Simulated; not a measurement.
# GeFe2Rb3O6, PBE: a self-consistent calculation at fixed positions

Program: an electronic-structure code (development build), plane waves with its own PAW datasets. The cell is a known structure type with other elements put in, then strained and with its atoms displaced. It was generated, and needn't be a real material.

## Input

Lengths are in Å, energies in eV and positions fractional. Keys for the starting density, mixing and convergence are left out.

```yaml
crystal:
  lattice:
    - [3.046713, 5.210443, -0.020919]
    - [3.09339, -5.237415, -0.050581]
    - [2.125069, -0.026306, -6.130081]
  atoms:
    - { symbol: Ge, position: [0.014212, 0.020385, 0.993441] }
    - { symbol: Fe, position: [0.669205, 0.337655, 0.002428] }
    - { symbol: Fe, position: [0.326257, 0.656482, 0.999164] }
    - { symbol: Rb, position: [0.494158, 0.494011, 0.510548] }
    - { symbol: Rb, position: [0.821231, 0.176174, 0.49999] }
    - { symbol: Rb, position: [0.167124, 0.832434, 0.502841] }
    - { symbol: O, position: [0.619069, 0.927929, 0.203388] }
    - { symbol: O, position: [0.053634, 0.385912, 0.782839] }
    - { symbol: O, position: [0.376056, 0.074388, 0.791861] }
    - { symbol: O, position: [0.938693, 0.629733, 0.206906] }
    - { symbol: O, position: [0.751336, 0.748628, 0.804219] }
    - { symbol: O, position: [0.246791, 0.244737, 0.195738] }
kpoints:
  mp_grid: { grid: [4, 4, 3], shift: [0.0, 0.5, 0.5] }
magnetization:
  spin_polarized: false
scf:
  occupations: { method: fermi_dirac }
  lower_state_search: "off"
hamiltonian:
  pseudopotentials: { kind: paw }
  xc: pbe
basis:
  ecutwfc: 420
```

## Result

- Free energy: -26454.2329 eV per cell, -2204.5194 eV per atom (its zero depends on the PAW datasets)
- Energy extrapolated to zero smearing: -26454.0610 eV per cell
- Valence electrons: 109
- k-points at the start of the run: 24
- Spin: not polarised

Electrons near each atom are the smooth valence density's integral over a sphere (radii in Å: Ge 1.40, Fe 1.40, Rb 1.40, O 0.95). The spheres may overlap, only waves up to 11 Å⁻¹ are summed, and the values aren't ionic charges.

| Atom | Electrons |
|---|---|
| Ge 1 | 12.50 |
| Fe 2 | 14.81 |
| Fe 3 | 14.79 |
| Rb 4 | 7.57 |
| Rb 5 | 7.56 |
| Rb 6 | 7.57 |
| O 7 | 5.44 |
| O 8 | 5.47 |
| O 9 | 5.48 |
| O 10 | 5.44 |
| O 11 | 5.44 |
| O 12 | 5.46 |

Long-wave Fourier components of the smooth valence density, as its integral over the cell times exp(-iG·r), in electrons:

| h k l | d, Å | Re | Im |
|---|---|---|---|
| 0 0 1 | 6.105 | 29.3 | 1.10 |
| 1 -1 0 | 5.224 | 0.02 | -0.58 |
| 0 1 0 | 5.070 | -1.57 | -1.83 |
| 1 0 0 | 5.042 | 0.63 | -1.10 |
| 0 1 1 | 4.644 | -0.56 | -1.39 |
| 1 0 1 | 4.606 | 0.40 | -0.56 |
| 1 -1 -1 | 3.980 | 0.26 | 0.24 |
| 1 -1 1 | 3.958 | 0.60 | 0.92 |
| 0 1 -1 | 3.428 | -3.24 | -0.53 |
| 1 0 -1 | 3.426 | -1.75 | -1.18 |
| 0 0 2 | 3.052 | 22.3 | -0.89 |
| 0 1 2 | 3.050 | -5.09 | -0.41 |
| 1 1 1 | 3.039 | 17.8 | -1.15 |
| 1 0 2 | 3.034 | -4.21 | 0.21 |

This state isn't known to be the ground state.
